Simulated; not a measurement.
# Co6MgTe4, a composed functional: a self-consistent calculation at fixed positions

Program: an electronic-structure code (development build), plane waves with its own PAW datasets. The cell is a known structure type with other elements put in, at an estimated volume. It was generated, and needn't be a real material.

## Input

Lengths are in Å, energies in eV and positions fractional. Keys for the starting density, mixing and convergence are left out.

```yaml
crystal:
  lattice:
    - [3.762923, 6.517572, 0.0]
    - [-3.762923, 6.517572, 0.0]
    - [0.0, 0.0, 3.848897]
  atoms:
    - { symbol: Co, position: [0.5355, 0.929, 0.0] }
    - { symbol: Co, position: [0.929, 0.5355, 0.0] }
    - { symbol: Co, position: [0.5355, 0.5355, 0.0] }
    - { symbol: Co, position: [0.1996, 0.6008, 0.5] }
    - { symbol: Co, position: [0.6008, 0.1996, 0.5] }
    - { symbol: Co, position: [0.1996, 0.1996, 0.5] }
    - { symbol: Mg, position: [0.0, 0.0, 0.0] }
    - { symbol: Te, position: [0.8151, 0.3698, 0.5] }
    - { symbol: Te, position: [0.3698, 0.8151, 0.5] }
    - { symbol: Te, position: [0.8151, 0.8151, 0.5] }
    - { symbol: Te, position: [0.3333, 0.3334, 0.0] }
kpoints:
  mp_grid: { grid: [3, 3, 5], shift: [0.0, 0.0, 0.0] }
magnetization:
  spin_polarized: false
scf:
  occupations: { method: fermi_dirac }
  lower_state_search: "off"
hamiltonian:
  pseudopotentials: { kind: paw }
  xc: { exchange: { rpw86: 0.45, b88: 0.55 }, correlation: lyp }
basis:
  ecutwfc: 420
```

## Result

- Free energy: -60826.0818 eV per cell, -5529.6438 eV per atom (its zero depends on the PAW datasets)
- Energy extrapolated to zero smearing: -60825.8923 eV per cell
- Valence electrons: 176
- k-points at the start of the run: 12
- Spin: not polarised

Electrons near each atom are the smooth valence density's integral over a sphere (radii in Å: Co 1.39, Mg 1.40, Te 1.40). The spheres may overlap, only waves up to 11 Å⁻¹ are summed, and the values aren't ionic charges.

| Atom | Electrons |
|---|---|
| Co 1 | 16.67 |
| Co 2 | 16.67 |
| Co 3 | 16.67 |
| Co 4 | 16.78 |
| Co 5 | 16.78 |
| Co 6 | 16.78 |
| Mg 7 | 8.78 |
| Te 8 | 14.36 |
| Te 9 | 14.36 |
| Te 10 | 14.36 |
| Te 11 | 14.44 |

Long-wave Fourier components of the smooth valence density, as its integral over the cell times exp(-iG·r), in electrons:

| h k l | d, Å | Re | Im |
|---|---|---|---|
| 0 1 0 | 6.518 | -15.9 | -3.53 |
| 1 0 0 | 6.518 | -15.9 | -3.53 |
| 1 1 0 | 6.518 | -15.9 | 3.53 |
| 0 0 1 | 3.849 | -14.8 | 0.00 |
| 1 2 0 | 3.763 | -7.75 | -0.01 |
| 1 -1 0 | 3.763 | -7.75 | 0.01 |
| 2 1 0 | 3.763 | -7.75 | 0.00 |
| 0 1 1 | 3.314 | -10.4 | 8.95 |
| 0 1 -1 | 3.314 | -10.4 | 8.95 |
| 1 0 1 | 3.314 | -10.4 | 8.95 |
| 1 0 -1 | 3.314 | -10.4 | 8.95 |
| 1 1 1 | 3.314 | -10.4 | -8.95 |
| 1 1 -1 | 3.314 | -10.4 | -8.95 |
| 0 2 0 | 3.259 | 2.58 | 3.98 |

This state isn't known to be the ground state.
